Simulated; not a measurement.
# S4Ta3, r2SCAN: a self-consistent calculation at fixed positions

Program: an electronic-structure code (development build), plane waves with its own PAW datasets. The cell is a known structure type with other elements put in, then strained and with its atoms displaced. It was generated, and needn't be a real material.

## Input

Lengths are in Å, energies in eV and positions fractional. Keys for the starting density, mixing and convergence are left out.

```yaml
crystal:
  lattice:
    - [-0.02722, 3.474719, -0.043695]
    - [6.667603, -1.789422, -0.026815]
    - [2.791637, 0.048721, -5.568254]
  atoms:
    - { symbol: S, position: [0.654702, 0.280546, 0.015841] }
    - { symbol: S, position: [0.349475, 0.717018, 0.966167] }
    - { symbol: Ta, position: [0.006623, 0.000919, 0.992186] }
    - { symbol: Ta, position: [0.231846, 0.485322, 0.712222] }
    - { symbol: Ta, position: [0.736474, 0.484699, 0.30582] }
    - { symbol: S, position: [0.098032, 0.212387, 0.545667] }
    - { symbol: S, position: [0.884786, 0.772625, 0.448582] }
kpoints:
  mp_grid: { grid: [5, 3, 3], shift: [0.5, 0.5, 0.0] }
magnetization:
  spin_polarized: false
scf:
  occupations: { method: fermi_dirac }
  lower_state_search: "off"
hamiltonian:
  pseudopotentials: { kind: paw }
  xc: r2scan
basis:
  ecutwfc: 500
```

## Result

- Free energy: -33462.8687 eV per cell, -4780.4098 eV per atom (its zero depends on the PAW datasets)
- Energy extrapolated to zero smearing: -33462.7973 eV per cell
- Valence electrons: 63
- k-points at the start of the run: 23
- Spin: not polarised

Electrons near each atom are the smooth valence density's integral over a sphere (radii in Å: S 1.32, Ta 1.40). The spheres may overlap, only waves up to 11 Å⁻¹ are summed, and the values aren't ionic charges.

| Atom | Electrons |
|---|---|
| S 1 | 5.65 |
| S 2 | 5.52 |
| Ta 3 | 11.19 |
| Ta 4 | 11.36 |
| Ta 5 | 11.27 |
| S 6 | 5.64 |
| S 7 | 5.55 |

Long-wave Fourier components of the smooth valence density, as its integral over the cell times exp(-iG·r), in electrons:

| h k l | d, Å | Re | Im |
|---|---|---|---|
| 0 1 0 | 5.925 | -10.6 | -1.99 |
| 0 0 1 | 5.546 | 4.48 | 1.23 |
| 0 1 1 | 5.480 | 14.1 | 0.51 |
| 0 1 -1 | 3.358 | 8.37 | 0.20 |
| 1 -1 0 | 3.356 | 7.51 | -0.13 |
| 0 2 1 | 3.314 | 3.84 | -0.02 |
| 1 0 0 | 3.311 | 8.75 | 0.01 |
| 0 1 2 | 3.114 | 13.2 | -0.11 |
| 1 0 1 | 3.053 | 14.1 | 0.31 |
| 1 -1 -1 | 3.014 | 13.5 | 0.48 |
| 0 2 0 | 2.962 | 9.54 | 1.86 |
| 0 0 2 | 2.773 | 4.06 | 2.37 |
| 1 -1 1 | 2.747 | -12.9 | 0.47 |
| 0 2 2 | 2.740 | -11.3 | -1.22 |

This state isn't known to be the ground state.
